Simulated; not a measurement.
# Te4Al3, PBE: a self-consistent calculation at fixed positions

Program: an electronic-structure code (development build), plane waves with its own PAW datasets. The cell is a known structure type with other elements put in, then strained and with its atoms displaced. It was generated, and needn't be a real material.

## Input

Lengths are in Å, energies in eV and positions fractional. Keys for the starting density, mixing and convergence are left out.

```yaml
crystal:
  lattice:
    - [0.038597, 3.794666, -0.029224]
    - [7.075877, -1.824092, 0.027988]
    - [3.044195, 0.078411, -6.161517]
  atoms:
    - { symbol: Te, position: [0.109107, 0.214136, 0.552996] }
    - { symbol: Te, position: [0.914449, 0.795908, 0.446621] }
    - { symbol: Al, position: [0.010136, 0.998632, 0.999572] }
    - { symbol: Te, position: [0.649704, 0.271307, 0.038676] }
    - { symbol: Te, position: [0.348023, 0.72994, 0.956125] }
    - { symbol: Al, position: [0.252491, 0.509131, 0.6902] }
    - { symbol: Al, position: [0.741338, 0.491345, 0.308089] }
kpoints:
  mp_grid: { grid: [5, 3, 3], shift: [0.5, 0.0, 0.5] }
magnetization:
  spin_polarized: false
scf:
  occupations: { method: fermi_dirac }
  lower_state_search: "off"
hamiltonian:
  pseudopotentials: { kind: paw }
  xc: pbe
basis:
  ecutwfc: 420
```

## Result

- Free energy: -29533.8484 eV per cell, -4219.1212 eV per atom (its zero depends on the PAW datasets)
- Energy extrapolated to zero smearing: -29533.8211 eV per cell
- Valence electrons: 73
- k-points at the start of the run: 23
- Spin: not polarised

Electrons near each atom are the smooth valence density's integral over a sphere (radii in Å: Te 1.40, Al 1.40). The spheres may overlap, only waves up to 11 Å⁻¹ are summed, and the values aren't ionic charges.

| Atom | Electrons |
|---|---|
| Te 1 | 14.25 |
| Te 2 | 14.23 |
| Al 3 | 2.07 |
| Te 4 | 14.19 |
| Te 5 | 14.19 |
| Al 6 | 2.05 |
| Al 7 | 2.03 |

Long-wave Fourier components of the smooth valence density, as its integral over the cell times exp(-iG·r), in electrons:

| h k l | d, Å | Re | Im |
|---|---|---|---|
| 0 1 0 | 6.367 | 1.42 | -0.18 |
| 0 0 1 | 6.167 | 1.17 | 0.40 |
| 0 1 1 | 5.924 | -5.10 | -0.17 |
| 0 1 -1 | 3.690 | -7.68 | 0.34 |
| 1 0 0 | 3.647 | 5.91 | -1.47 |
| 1 -1 0 | 3.624 | 1.52 | -0.94 |
| 0 2 1 | 3.535 | 2.84 | -1.45 |
| 0 1 2 | 3.432 | -19.0 | -0.09 |
| 1 0 1 | 3.354 | -17.3 | 0.69 |
| 1 -1 -1 | 3.288 | -19.1 | 0.47 |
| 0 2 0 | 3.183 | -34.6 | 1.25 |
| 0 0 2 | 3.083 | 31.6 | 0.58 |
| 1 -1 1 | 2.983 | -34.3 | 0.21 |
| 0 2 2 | 2.962 | -31.9 | 0.79 |

This state isn't known to be the ground state.
